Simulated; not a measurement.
# Yb2B2O6Sn2Se, a composed functional: a self-consistent calculation at fixed positions

Program: an electronic-structure code (development build), plane waves with its own PAW datasets. The cell is a stack of two films. It was generated, and needn't be a real material.

## Input

Lengths are in Å, energies in eV and positions fractional. Keys for the starting density, mixing and convergence are left out.

```yaml
crystal:
  lattice:
    - [5.342184, -0.053925, 0.166321]
    - [-0.081016, 7.741565, 0.013769]
    - [0.200378, 0.011041, 6.114905]
  atoms:
    - { symbol: Yb, position: [0.029884, 0.089256, 0.234599] }
    - { symbol: Yb, position: [0.034145, 0.59522, 0.233179] }
    - { symbol: B, position: [0.532796, 0.838069, 0.233883] }
    - { symbol: B, position: [0.536962, 0.336758, 0.236362] }
    - { symbol: O, position: [0.665058, 0.735889, 0.364995] }
    - { symbol: O, position: [0.674495, 0.95356, 0.108038] }
    - { symbol: O, position: [0.246694, 0.84437, 0.236445] }
    - { symbol: O, position: [0.385037, 0.454492, 0.102981] }
    - { symbol: O, position: [0.396733, 0.228493, 0.36396] }
    - { symbol: O, position: [0.803265, 0.345648, 0.236876] }
    - { symbol: Sn, position: [0.397339, 0.373866, 0.74368] }
    - { symbol: Sn, position: [0.405457, 0.873387, 0.752305] }
    - { symbol: Se, position: [0.891668, 0.11747, 0.757394] }
kpoints:
  mp_grid: { grid: [4, 3, 3], shift: [0.5, 0.5, 0.0] }
magnetization:
  spin_polarized: false
scf:
  occupations: { method: fermi_dirac }
  lower_state_search: "off"
hamiltonian:
  pseudopotentials: { kind: paw }
  xc:
    exchange: { pbe: { weight: 1.0, kappa: 0.834, mu: 0.1137 } }
    correlation: pbesol
basis:
  ecutwfc: 420
```

## Result

- Free energy: -48299.4925 eV per cell, -3715.3456 eV per atom (its zero depends on the PAW datasets)
- Energy extrapolated to zero smearing: -48299.2927 eV per cell
- Valence electrons: 134
- k-points at the start of the run: 18
- Spin: not polarised

Electrons near each atom are the smooth valence density's integral over a sphere (radii in Å: Yb 1.40, B 1.15, O 0.95, Sn 1.40, Se 1.40). The spheres may overlap, only waves up to 11 Å⁻¹ are summed, and the values aren't ionic charges.

| Atom | Electrons |
|---|---|
| Yb 1 | 21.98 |
| Yb 2 | 22.05 |
| B 3 | 4.93 |
| B 4 | 4.88 |
| O 5 | 5.79 |
| O 6 | 5.81 |
| O 7 | 5.75 |
| O 8 | 5.73 |
| O 9 | 5.84 |
| O 10 | 5.80 |
| Sn 11 | 11.94 |
| Sn 12 | 11.86 |
| Se 13 | 14.80 |

Long-wave Fourier components of the smooth valence density, as its integral over the cell times exp(-iG·r), in electrons:

| h k l | d, Å | Re | Im |
|---|---|---|---|
| 0 1 0 | 7.740 | 11.9 | -9.42 |
| 0 0 1 | 6.106 | 7.45 | -35.9 |
| 1 0 0 | 5.333 | 16.6 | -9.13 |
| 0 1 1 | 4.804 | 10.4 | 9.50 |
| 0 1 -1 | 4.783 | -9.29 | -9.16 |
| 1 -1 0 | 4.435 | 4.04 | 14.2 |
| 1 1 0 | 4.350 | 12.4 | 1.93 |
| 1 0 1 | 4.150 | 2.22 | -33.3 |
| 1 0 -1 | 3.895 | 5.44 | 31.9 |
| 0 2 0 | 3.870 | 8.96 | -11.4 |
| 1 -1 1 | 3.678 | -17.5 | 10.8 |
| 1 1 1 | 3.638 | 5.55 | 15.0 |
| 1 -1 -1 | 3.505 | 10.9 | 3.78 |
| 1 1 -1 | 3.454 | 5.43 | -5.03 |

This state isn't known to be the ground state.
